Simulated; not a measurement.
# Si2Al2Sr3, PBE: a self-consistent calculation at fixed positions

Program: an electronic-structure code (development build), plane waves with its own PAW datasets. The cell is strained, with displaced atoms. It was generated, and needn't be a real material.

## Input

Lengths are in Å, energies in eV and positions fractional. Keys for the starting density, mixing and convergence are left out.

```yaml
crystal:
  lattice:
    - [-0.016539, 0.027087, 4.847534]
    - [4.078955, 0.00049, -0.013951]
    - [2.04889, 9.400187, -2.377436]
  atoms:
    - { symbol: Si, position: [0.360659, 0.633659, 0.723081] }
    - { symbol: Si, position: [0.640446, 0.345038, 0.281765] }
    - { symbol: Al, position: [0.434923, 0.05943, 0.867284] }
    - { symbol: Al, position: [0.565788, 0.926317, 0.13458] }
    - { symbol: Sr, position: [0.998588, 0.507209, 0.994248] }
    - { symbol: Sr, position: [0.171584, 0.800198, 0.369991] }
    - { symbol: Sr, position: [0.816818, 0.182807, 0.628266] }
kpoints:
  mp_grid: { grid: [4, 5, 2], shift: [0.0, 0.5, 0.0] }
magnetization:
  spin_polarized: false
scf:
  occupations: { method: fermi_dirac }
  lower_state_search: "off"
hamiltonian:
  pseudopotentials: { kind: paw }
  xc: pbe
basis:
  ecutwfc: 420
```

## Result

- Free energy: -12982.0635 eV per cell, -1854.5805 eV per atom (its zero depends on the PAW datasets)
- Energy extrapolated to zero smearing: -12982.0248 eV per cell
- Valence electrons: 44
- k-points at the start of the run: 22
- Spin: not polarised

Electrons near each atom are the smooth valence density's integral over a sphere (radii in Å: Si 1.40, Al 1.40, Sr 1.40). The spheres may overlap, only waves up to 11 Å⁻¹ are summed, and the values aren't ionic charges.

| Atom | Electrons |
|---|---|
| Si 1 | 3.31 |
| Si 2 | 3.30 |
| Al 3 | 2.24 |
| Al 4 | 2.22 |
| Sr 5 | 8.06 |
| Sr 6 | 8.06 |
| Sr 7 | 8.06 |

Long-wave Fourier components of the smooth valence density, as its integral over the cell times exp(-iG·r), in electrons:

| h k l | d, Å | Re | Im |
|---|---|---|---|
| 0 0 1 | 9.413 | -1.22 | 0.26 |
| 1 0 0 | 4.707 | 6.86 | 0.30 |
| 0 0 2 | 4.707 | 1.09 | 0.65 |
| 1 0 -1 | 4.681 | 5.59 | -0.09 |
| 0 1 1 | 3.987 | -1.35 | 0.31 |
| 0 1 0 | 3.986 | -1.96 | 0.44 |
| 1 0 1 | 3.857 | -2.66 | -0.27 |
| 1 0 -2 | 3.815 | -2.24 | -0.57 |
| 0 1 2 | 3.420 | -12.1 | -0.67 |
| 0 1 -1 | 3.420 | -11.7 | 0.23 |
| 0 0 3 | 3.138 | 12.8 | 0.61 |
| 1 -1 -1 | 3.131 | 6.17 | -0.39 |
| 1 1 0 | 3.111 | 6.04 | 1.14 |
| 1 0 2 | 2.990 | 13.8 | 0.72 |

This state isn't known to be the ground state.
